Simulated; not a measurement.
# EuO2, PBE +U with spin-orbit coupling: a self-consistent calculation at fixed positions

Program: an electronic-structure code (development build), plane waves with its own PAW datasets. The cell is a known structure type with other elements put in, then strained and with its atoms displaced. It was generated, and needn't be a real material.

## Input

Lengths are in Å, energies in eV and positions fractional. Keys for the starting density, mixing and convergence are left out.

```yaml
crystal:
  lattice:
    - [-0.044506, 2.92806, 2.962056]
    - [2.803398, 0.088482, 2.829067]
    - [2.891905, 2.883579, -2.5e-05]
  atoms:
    - { symbol: Eu, position: [0.981199, 0.025421, 0.006214], spin: 7, spin_axis: [-0.56621, -0.37317, 0.73495] }
    - { symbol: O, position: [0.199304, 0.408721, 0.171746] }
    - { symbol: O, position: [0.705896, 0.767924, 0.851571] }
kpoints:
  mp_grid: { grid: [5, 6, 5], shift: [0.5, 0.0, 0.5] }
magnetization:
  noncollinear: true
  spin_orbit: true
scf:
  occupations: { method: fermi_dirac }
hamiltonian:
  pseudopotentials: { kind: paw_fr }
  xc: pbe
  hubbard:
    projectors: all-electron-ortho-atomic
    sites: [{ species: Eu, l: f, u_eff: 2.48 }]
basis:
  ecutwfc: 420
```

## Result

- Free energy: -9911.0278 eV per cell, -3303.6759 eV per atom (its zero depends on the PAW datasets)
- Energy extrapolated to zero smearing: -9910.9961 eV per cell
- Valence electrons: 29
- k-points at the start of the run: 150
- Spin: spinor wavefunctions
- Total spin moment of the cell: about (-3.5, -2.6, 2.4) μB

Electrons near each atom are the smooth valence density's integral over a sphere (radii in Å: Eu 1.40, O 0.95). The spheres may overlap, only waves up to 11 Å⁻¹ are summed, and the values aren't ionic charges. The spin moments are the program's own, under a smooth weight round each atom that overlaps its neighbours', so an atom can show some of a neighbour's spin and they needn't add up to the total.

| Atom | Electrons | Spin moment (x, y, z), μB |
|---|---|---|
| Eu 1 | 14.89 | -4.02, -2.98, 2.83 |
| O 2 | 5.60 | 0.21, 0.15, -0.14 |
| O 3 | 5.52 | 0.34, 0.25, -0.23 |

Eigenvalues of the Hubbard occupation matrices (spin and orbital together):

- Eu 1 4f: 0.00 0.01 0.01 0.01 0.01 0.02 0.05 0.33 0.95 0.96 0.98 0.99 0.99 0.99

Long-wave Fourier components of the smooth valence density, as its integral over the cell times exp(-iG·r), in electrons:

| h k l | d, Å | Re | Im |
|---|---|---|---|
| 1 0 0 | 3.404 | 10.8 | 1.32 |
| 1 1 1 | 3.336 | 9.15 | -0.41 |
| 0 0 1 | 3.336 | 15.6 | -0.77 |
| 0 1 0 | 3.201 | 6.57 | 0.49 |
| 1 1 0 | 2.891 | 1.55 | 1.66 |
| 0 1 1 | 2.867 | 2.08 | 3.26 |
| 1 0 1 | 2.859 | 2.06 | -0.90 |
| 1 0 -1 | 2.085 | 11.2 | 2.93 |
| 2 1 1 | 2.082 | 12.6 | 0.03 |
| 1 1 2 | 2.042 | 10.3 | -2.56 |
| 1 -1 0 | 2.008 | 9.20 | 5.70 |
| 1 2 1 | 1.990 | 9.18 | -5.79 |
| 0 1 -1 | 1.987 | 8.56 | -2.18 |
| 2 1 0 | 1.784 | 6.70 | 0.47 |

This state isn't known to be the ground state.
